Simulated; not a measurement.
# Sb2Er6Fe, PBE: a self-consistent calculation at fixed positions

Program: an electronic-structure code (development build), plane waves with its own PAW datasets. The cell is a known structure type with other elements put in, then strained and with its atoms displaced. It was generated, and needn't be a real material.

## Input

Lengths are in Å, energies in eV and positions fractional. Keys for the starting density, mixing and convergence are left out.

```yaml
crystal:
  lattice:
    - [8.09509, -0.039254, -0.005826]
    - [-4.08154, 6.962825, -0.06066]
    - [-0.002983, -0.037589, 4.12855]
  atoms:
    - { symbol: Sb, position: [0.347088, 0.688002, 0.026894] }
    - { symbol: Sb, position: [0.661142, 0.322638, 0.991534] }
    - { symbol: Er, position: [0.628099, 0.009549, 0.501149] }
    - { symbol: Er, position: [0.398521, 0.423594, 0.573697] }
    - { symbol: Er, position: [0.047331, 0.616489, 0.515817] }
    - { symbol: Fe, position: [0.967377, 0.001703, 0.535376] }
    - { symbol: Er, position: [0.258376, 0.006755, 0.994969] }
    - { symbol: Er, position: [0.752225, 0.741542, 0.018588] }
    - { symbol: Er, position: [0.984173, 0.242613, 0.025867] }
kpoints:
  mp_grid: { grid: [3, 3, 4], shift: [0.0, 0.0, 0.5] }
magnetization:
  spin_polarized: false
scf:
  occupations: { method: fermi_dirac }
  lower_state_search: "off"
hamiltonian:
  pseudopotentials: { kind: paw }
  xc: pbe
basis:
  ecutwfc: 420
```

## Result

- Free energy: -89969.8569 eV per cell, -9996.6508 eV per atom (its zero depends on the PAW datasets)
- Energy extrapolated to zero smearing: -89968.2498 eV per cell
- Valence electrons: 178
- k-points at the start of the run: 18
- Spin: not polarised

Electrons near each atom are the smooth valence density's integral over a sphere (radii in Å: Sb 1.40, Er 1.40, Fe 1.40). The spheres may overlap, only waves up to 11 Å⁻¹ are summed, and the values aren't ionic charges.

| Atom | Electrons |
|---|---|
| Sb 1 | 13.39 |
| Sb 2 | 13.31 |
| Er 3 | 20.09 |
| Er 4 | 20.02 |
| Er 5 | 20.03 |
| Fe 6 | 15.57 |
| Er 7 | 20.06 |
| Er 8 | 20.10 |
| Er 9 | 20.14 |

Long-wave Fourier components of the smooth valence density, as its integral over the cell times exp(-iG·r), in electrons:

| h k l | d, Å | Re | Im |
|---|---|---|---|
| 1 -1 0 | 7.023 | 5.95 | 10.1 |
| 1 0 0 | 6.963 | 8.26 | 2.14 |
| 0 1 0 | 6.942 | 11.3 | 2.27 |
| 0 0 1 | 4.128 | 10.6 | 6.98 |
| 2 -1 0 | 4.047 | -12.6 | 8.46 |
| 1 -2 0 | 4.035 | -6.51 | 1.67 |
| 1 1 0 | 4.001 | 6.14 | 9.68 |
| 0 1 -1 | 3.577 | 0.32 | 0.41 |
| 1 -1 1 | 3.571 | 8.03 | -3.38 |
| 1 0 -1 | 3.567 | -5.46 | 4.62 |
| 1 -1 -1 | 3.547 | 0.54 | -17.7 |
| 1 0 1 | 3.535 | 4.25 | -2.50 |
| 0 1 1 | 3.520 | 7.60 | -7.12 |
| 2 -2 0 | 3.511 | 13.4 | 2.86 |

This state isn't known to be the ground state.
